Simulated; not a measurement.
# In4As4Sr2, r2SCAN0: a self-consistent calculation at fixed positions

Program: an electronic-structure code (development build), plane waves with its own PAW datasets. The cell is a known structure type with other elements put in, at an estimated volume. It was generated, and needn't be a real material.

## Input

Lengths are in Å, energies in eV and positions fractional. Keys for the starting density, mixing and convergence are left out.

```yaml
crystal:
  lattice:
    - [4.233511, 0.0, 0.0]
    - [-2.116756, 3.666332, 0.0]
    - [0.0, 0.0, 18.09055]
  atoms:
    - { symbol: In, position: [0.33333, 0.66667, 0.17198] }
    - { symbol: In, position: [0.66667, 0.33333, 0.67198] }
    - { symbol: In, position: [0.33333, 0.66667, 0.32802] }
    - { symbol: In, position: [0.66667, 0.33333, 0.82802] }
    - { symbol: As, position: [0.33333, 0.66667, 0.60362] }
    - { symbol: As, position: [0.66667, 0.33333, 0.10362] }
    - { symbol: As, position: [0.33333, 0.66667, 0.89638] }
    - { symbol: As, position: [0.66667, 0.33333, 0.39638] }
    - { symbol: Sr, position: [0.0, 0.0, 0.0] }
    - { symbol: Sr, position: [0.0, 0.0, 0.5] }
kpoints:
  mp_grid: { grid: [3, 3, 1], shift: [0, 0, 0] }
magnetization:
  spin_polarized: false
scf:
  occupations: { method: fermi_dirac, width: 0.0112 }
hamiltonian:
  pseudopotentials: { kind: paw }
  xc: r2scan0
basis:
  ecutwfc: 500
```

## Result

The hybrid ran on the mesh above. Its free energy and density were then corrected to a 5×5×1 mesh, by adding the change that an r2SCAN run showed between the two meshes.

- Free energy: -49019.4079 eV per cell, -4901.9408 eV per atom (its zero depends on the PAW datasets)
- Valence electrons: 132
- k-points at the start of the run: 3
- Spin: not polarised

Electrons near each atom are the smooth valence density's integral over a sphere (radii in Å: In 1.40, As 1.40, Sr 1.40). The spheres may overlap, only waves up to 11 Å⁻¹ are summed, and the values aren't ionic charges.

| Atom | Electrons |
|---|---|
| In 1 | 11.40 |
| In 2 | 11.40 |
| In 3 | 11.40 |
| In 4 | 11.40 |
| As 5 | 14.19 |
| As 6 | 14.19 |
| As 7 | 14.19 |
| As 8 | 14.19 |
| Sr 9 | 8.05 |
| Sr 10 | 8.05 |

Long-wave Fourier components of the smooth valence density, as its integral over the cell times exp(-iG·r), in electrons:

| h k l | d, Å | Re | Im |
|---|---|---|---|
| 0 0 2 | 9.045 | 6.11 | 0.00 |
| 0 0 4 | 4.523 | -44.2 | 0.00 |
| 0 1 0 | 3.666 | -29.2 | 0.00 |
| 1 0 0 | 3.666 | -29.2 | 0.00 |
| 1 -1 0 | 3.666 | -29.2 | 0.00 |
| 0 1 1 | 3.593 | 2.82 | 0.00 |
| 0 1 -1 | 3.593 | -2.82 | 0.00 |
| 1 0 1 | 3.593 | -2.82 | 0.00 |
| 1 0 -1 | 3.593 | 2.82 | 0.00 |
| 1 -1 1 | 3.593 | 2.82 | 0.00 |
| 1 -1 -1 | 3.593 | -2.82 | 0.00 |
| 0 1 2 | 3.398 | 14.1 | 0.00 |
| 0 1 -2 | 3.398 | 14.1 | 0.00 |
| 1 0 2 | 3.398 | 14.1 | 0.00 |

This state isn't known to be the ground state.
